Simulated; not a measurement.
# Ge2Cl6Rb2, PBE: a self-consistent calculation at fixed positions

Program: an electronic-structure code (development build), plane waves with its own PAW datasets. The cell is strained, with displaced atoms. It was generated, and needn't be a real material.

## Input

Lengths are in Å, energies in eV and positions fractional. Keys for the starting density, mixing and convergence are left out.

```yaml
crystal:
  lattice:
    - [7.741451, 0.048443, -0.050984]
    - [0.042093, 7.271184, -0.031338]
    - [-1.61691, -0.035024, 5.649272]
  atoms:
    - { symbol: Ge, position: [0.100493, 0.23877, 0.053607] }
    - { symbol: Ge, position: [0.872847, 0.766228, 0.928985] }
    - { symbol: Cl, position: [0.115674, 0.251743, 0.688997] }
    - { symbol: Cl, position: [0.863363, 0.749861, 0.318389] }
    - { symbol: Cl, position: [0.310346, 0.015837, 0.194552] }
    - { symbol: Cl, position: [0.675727, 0.517048, 0.824475] }
    - { symbol: Cl, position: [0.679754, 0.9954, 0.80987] }
    - { symbol: Cl, position: [0.332833, 0.511258, 0.191531] }
    - { symbol: Rb, position: [0.702645, 0.263405, 0.323448] }
    - { symbol: Rb, position: [0.279175, 0.741829, 0.683347] }
kpoints:
  mp_grid: { grid: [3, 3, 3], shift: [0.5, 0.0, 0.5] }
magnetization:
  spin_polarized: false
scf:
  occupations: { method: gaussian, width: 0.0117 }
  lower_state_search: "off"
hamiltonian:
  pseudopotentials: { kind: paw }
  xc: pbe
basis:
  ecutwfc: 420
```

## Result

- Free energy: -21614.5568 eV per cell, -2161.4557 eV per atom (its zero depends on the PAW datasets)
- Energy extrapolated to zero smearing: -21614.5568 eV per cell
- Valence electrons: 88
- k-points at the start of the run: 14
- Spin: not polarised

Electrons near each atom are the smooth valence density's integral over a sphere (radii in Å: Ge 1.40, Cl 1.28, Rb 1.40). The spheres may overlap, only waves up to 11 Å⁻¹ are summed, and the values aren't ionic charges.

| Atom | Electrons |
|---|---|
| Ge 1 | 12.81 |
| Ge 2 | 12.89 |
| Cl 3 | 6.27 |
| Cl 4 | 6.23 |
| Cl 5 | 6.23 |
| Cl 6 | 6.22 |
| Cl 7 | 6.26 |
| Cl 8 | 6.17 |
| Rb 9 | 7.44 |
| Rb 10 | 7.44 |

Long-wave Fourier components of the smooth valence density, as its integral over the cell times exp(-iG·r), in electrons:

| h k l | d, Å | Re | Im |
|---|---|---|---|
| 1 0 0 | 7.428 | 13.5 | 1.97 |
| 0 1 0 | 7.271 | 0.99 | 0.74 |
| 0 0 1 | 5.638 | 20.9 | 1.05 |
| 1 0 -1 | 5.260 | 16.9 | -0.61 |
| 1 1 0 | 5.220 | -8.92 | -1.41 |
| 1 -1 0 | 5.172 | 14.1 | 1.40 |
| 0 1 -1 | 4.474 | 12.4 | -0.83 |
| 0 1 1 | 4.437 | -9.18 | 0.37 |
| 1 1 -1 | 4.292 | -15.1 | -0.31 |
| 1 -1 -1 | 4.233 | 21.9 | 1.46 |
| 1 0 1 | 3.984 | 5.12 | 2.45 |
| 2 0 0 | 3.714 | -17.4 | -0.60 |
| 0 2 0 | 3.635 | -22.3 | -1.11 |
| 2 0 -1 | 3.602 | -5.82 | 0.48 |

This state isn't known to be the ground state.
